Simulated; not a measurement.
# La2Zn2Si2, a composed functional: a self-consistent calculation at fixed positions

Program: an electronic-structure code (development build), plane waves with its own PAW datasets. The cell is a known structure type with other elements put in, then strained and with its atoms displaced. It was generated, and needn't be a real material.

## Input

Lengths are in Å, energies in eV and positions fractional. Keys for the starting density, mixing and convergence are left out.

```yaml
crystal:
  lattice:
    - [4.298229, 0.058645, -0.019998]
    - [-2.098326, 3.687405, -0.000651]
    - [-0.038232, -0.023511, 8.388256]
  atoms:
    - { symbol: La, position: [0.024154, 0.002421, 0.992023] }
    - { symbol: La, position: [0.030741, 0.009754, 0.508901] }
    - { symbol: Zn, position: [0.315063, 0.626189, 0.263794] }
    - { symbol: Zn, position: [0.626329, 0.33465, 0.72173] }
    - { symbol: Si, position: [0.315515, 0.621807, 0.74777] }
    - { symbol: Si, position: [0.693987, 0.408383, 0.251285] }
kpoints:
  mp_grid: { grid: [3, 3, 1], shift: [0, 0, 0] }
magnetization:
  spin_polarized: false
scf:
  occupations: { method: gaussian, width: 0.0893 }
hamiltonian:
  pseudopotentials: { kind: paw }
  xc:
    exchange: pbe
    correlation: pbe
    exx: { coeff: 0.319, omega: 0.311 }
basis:
  ecutwfc: 420
```

## Result

The hybrid ran on the mesh above. Its free energy and density were then corrected to a 5×5×2 mesh, by adding the change that a PBE run showed between the two meshes.

- Free energy: -20425.3076 eV per cell, -3404.2179 eV per atom (its zero depends on the PAW datasets)
- Valence electrons: 54
- k-points at the start of the run: 5
- Spin: not polarised

Electrons near each atom are the smooth valence density's integral over a sphere (radii in Å: La 1.40, Zn 1.40, Si 1.40). The spheres may overlap, only waves up to 11 Å⁻¹ are summed, and the values aren't ionic charges.

| Atom | Electrons |
|---|---|
| La 1 | 8.13 |
| La 2 | 8.23 |
| Zn 3 | 11.53 |
| Zn 4 | 11.57 |
| Si 5 | 3.47 |
| Si 6 | 3.40 |

Long-wave Fourier components of the smooth valence density, as its integral over the cell times exp(-iG·r), in electrons:

| h k l | d, Å | Re | Im |
|---|---|---|---|
| 0 0 1 | 8.388 | -3.10 | 0.86 |
| 0 0 2 | 4.194 | -10.8 | -1.85 |
| 1 0 0 | 3.765 | -0.95 | -3.80 |
| 0 1 0 | 3.716 | -3.41 | -1.54 |
| 1 -1 0 | 3.677 | 3.69 | -1.87 |
| 1 0 -1 | 3.448 | 13.1 | 2.02 |
| 1 0 1 | 3.421 | -10.2 | -2.47 |
| 0 1 -1 | 3.404 | -10.8 | -1.43 |
| 0 1 1 | 3.390 | 13.6 | 3.52 |
| 1 -1 -1 | 3.374 | -13.3 | -0.58 |
| 1 -1 1 | 3.361 | 14.7 | 2.18 |
| 1 0 -2 | 2.817 | 12.7 | -0.66 |
| 0 0 3 | 2.796 | 6.26 | 1.97 |
| 0 1 -2 | 2.789 | 21.0 | 0.06 |

This state isn't known to be the ground state.
